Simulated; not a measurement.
# ErHg, a composed functional: a self-consistent calculation at fixed positions

Program: an electronic-structure code (development build), plane waves with its own PAW datasets. The cell is a known structure type with other elements put in, at an estimated volume. It was generated, and needn't be a real material.

## Input

Lengths are in Å, energies in eV and positions fractional. Keys for the starting density, mixing and convergence are left out.

```yaml
crystal:
  lattice:
    - [3.679341, 0.0, 0.0]
    - [0.0, 3.679341, 0.0]
    - [0.0, 0.0, 3.679341]
  atoms:
    - { symbol: Er, position: [0.0, 0.0, 0.0] }
    - { symbol: Hg, position: [0.5, 0.5, 0.5] }
kpoints:
  mp_grid: { grid: [5, 5, 5], shift: [0.0, 0.0, 0.0] }
magnetization:
  spin_polarized: false
scf:
  occupations: { method: fermi_dirac }
  lower_state_search: standard
hamiltonian:
  pseudopotentials: { kind: paw }
  xc: { exchange: r2scan, correlation: pbe }
basis:
  ecutwfc: 500
```

## Result

- Free energy: -25921.8120 eV per cell, -12960.9060 eV per atom (its zero depends on the PAW datasets)
- Energy extrapolated to zero smearing: -25921.6235 eV per cell
- Valence electrons: 42
- k-points at the start of the run: 63 (the crystal's symmetry wasn't imposed)
- Spin: not polarised

Electrons near each atom are the smooth valence density's integral over a sphere (radii in Å: Er 1.40, Hg 1.40). The spheres may overlap, only waves up to 11 Å⁻¹ are summed, and the values aren't ionic charges.

| Atom | Electrons |
|---|---|
| Er 1 | 19.95 |
| Hg 2 | 18.70 |

Long-wave Fourier components of the smooth valence density, as its integral over the cell times exp(-iG·r), in electrons:

| h k l | d, Å | Re | Im |
|---|---|---|---|
| 0 0 1 | 3.679 | 1.77 | 0.00 |
| 0 1 0 | 3.679 | 1.77 | 0.00 |
| 1 0 0 | 3.679 | 1.77 | 0.00 |
| 0 1 1 | 2.602 | 24.1 | 0.00 |
| 0 1 -1 | 2.602 | 24.1 | 0.00 |
| 1 0 1 | 2.602 | 24.1 | 0.00 |
| 1 0 -1 | 2.602 | 24.1 | 0.00 |
| 1 1 0 | 2.602 | 24.1 | 0.00 |
| 1 -1 0 | 2.602 | 24.1 | 0.00 |
| 1 1 1 | 2.124 | 2.68 | 0.00 |
| 1 1 -1 | 2.124 | 2.68 | 0.00 |
| 1 -1 1 | 2.124 | 2.68 | 0.00 |
| 1 -1 -1 | 2.124 | 2.68 | 0.00 |
| 0 0 2 | 1.840 | 16.0 | 0.00 |

This state isn't known to be the ground state.
